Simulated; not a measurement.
# NSiLi, Hartree-Fock: a self-consistent calculation at fixed positions

Program: an electronic-structure code (development build), plane waves with its own PAW datasets. The cell is a known structure type with other elements put in, then strained and with its atoms displaced. It was generated, and needn't be a real material.

## Input

Lengths are in Å, energies in eV and positions fractional. Keys for the starting density, mixing and convergence are left out.

```yaml
crystal:
  lattice:
    - [0.01029, 2.482053, 2.503769]
    - [2.500929, -0.006952, 2.521011]
    - [2.503871, 2.502237, -0.009894]
  atoms:
    - { symbol: "N", position: [0.966005, 0.058986, 0.928617] }
    - { symbol: Si, position: [0.751888, 0.792912, 0.751823] }
    - { symbol: Li, position: [0.249728, 0.241937, 0.242348] }
kpoints:
  mp_grid: { grid: [4, 4, 4], shift: [0, 0, 0] }
magnetization:
  spin_polarized: false
scf:
  occupations: { method: methfessel_paxton, width: 0.2702 }
hamiltonian:
  pseudopotentials: { kind: paw }
  xc: hf
basis:
  ecutwfc: 420
```

## Result

The hybrid ran on the mesh above. Its free energy and density were then corrected to a 6×6×6 mesh, by adding the change that a PBE run showed between the two meshes.

- Free energy: -1199.9511 eV per cell, -399.9837 eV per atom (its zero depends on the PAW datasets)
- Valence electrons: 12
- k-points at the start of the run: 36
- Spin: not polarised

Electrons near each atom are the smooth valence density's integral over a sphere (radii in Å: N 1.02, Si 1.40, Li 1.40). The spheres may overlap, only waves up to 11 Å⁻¹ are summed, and the values aren't ionic charges.

| Atom | Electrons |
|---|---|
| N 1 | 4.94 |
| Si 2 | 3.49 |
| Li 3 | 3.70 |

Long-wave Fourier components of the smooth valence density, as its integral over the cell times exp(-iG·r), in electrons:

| h k l | d, Å | Re | Im |
|---|---|---|---|
| 0 0 1 | 2.903 | 3.11 | 0.52 |
| 0 1 0 | 2.899 | 3.55 | -2.23 |
| 1 1 1 | 2.888 | 2.82 | 1.96 |
| 1 0 0 | 2.872 | 3.33 | -0.25 |
| 1 1 0 | 2.517 | 0.71 | -0.37 |
| 0 1 1 | 2.497 | 0.74 | 0.19 |
| 1 0 1 | 2.495 | 0.07 | 1.70 |
| 0 1 -1 | 1.782 | 2.41 | -1.16 |
| 1 2 1 | 1.776 | 2.86 | 0.15 |
| 1 0 -1 | 1.770 | 2.79 | -0.43 |
| 1 1 2 | 1.770 | 2.42 | 1.30 |
| 2 1 1 | 1.763 | 2.63 | 0.92 |
| 1 -1 0 | 1.760 | 2.60 | 0.77 |
| 1 2 0 | 1.521 | 0.79 | 0.85 |

This state isn't known to be the ground state.
